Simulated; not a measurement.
# LuSi2Ru2, PBE: a self-consistent calculation at fixed positions

Program: an electronic-structure code (development build), plane waves with its own PAW datasets. The cell is strained, with displaced atoms. It was generated, and needn't be a real material.

## Input

Lengths are in Å, energies in eV and positions fractional. Keys for the starting density, mixing and convergence are left out.

```yaml
crystal:
  lattice:
    - [0.159346, 4.098824, -0.009987]
    - [4.089517, 0.159346, 0.072457]
    - [2.04194, 2.140455, -4.442851]
  atoms:
    - { symbol: Lu, position: [0.855564, 0.97103, 0.044327] }
    - { symbol: Si, position: [0.422913, 0.430815, 0.186881] }
    - { symbol: Si, position: [0.669116, 0.652785, 0.739482] }
    - { symbol: Ru, position: [0.790005, 0.319464, 0.482373] }
    - { symbol: Ru, position: [0.205934, 0.745509, 0.482978] }
kpoints:
  mp_grid: { grid: [5, 5, 4], shift: [0.5, 0.5, 0.5] }
magnetization:
  spin_polarized: false
scf:
  occupations: { method: fermi_dirac, width: 0.018 }
  lower_state_search: "off"
hamiltonian:
  pseudopotentials: { kind: paw }
  xc: pbe
basis:
  ecutwfc: 420
```

## Result

- Free energy: -27760.9842 eV per cell, -5552.1968 eV per atom (its zero depends on the PAW datasets)
- Energy extrapolated to zero smearing: -27760.9823 eV per cell
- Valence electrons: 65
- k-points at the start of the run: 50
- Spin: not polarised

Electrons near each atom are the smooth valence density's integral over a sphere (radii in Å: Lu 1.40, Si 1.40, Ru 1.40). The spheres may overlap, only waves up to 11 Å⁻¹ are summed, and the values aren't ionic charges.

| Atom | Electrons |
|---|---|
| Lu 1 | 23.22 |
| Si 2 | 4.44 |
| Si 3 | 5.02 |
| Ru 4 | 15.68 |
| Ru 5 | 15.83 |

Long-wave Fourier components of the smooth valence density, as its integral over the cell times exp(-iG·r), in electrons:

| h k l | d, Å | Re | Im |
|---|---|---|---|
| 0 0 1 | 4.472 | -4.53 | -8.26 |
| 0 1 0 | 3.763 | 11.0 | 5.34 |
| 1 0 1 | 3.729 | 6.66 | 10.8 |
| 1 0 0 | 3.709 | 15.3 | 16.0 |
| 0 1 1 | 3.661 | 21.5 | -2.27 |
| 1 1 1 | 3.007 | -3.05 | 13.2 |
| 1 -1 0 | 2.781 | -3.52 | 6.90 |
| 1 1 0 | 2.521 | 21.1 | 10.8 |
| 1 1 2 | 2.471 | 27.1 | 8.05 |
| 0 1 -1 | 2.450 | 17.3 | 5.30 |
| 1 0 2 | 2.417 | 18.2 | 6.04 |
| 1 0 -1 | 2.401 | 1.94 | 13.8 |
| 1 -1 1 | 2.394 | 27.9 | 11.3 |
| 0 1 2 | 2.366 | 10.6 | -5.29 |

This state isn't known to be the ground state.
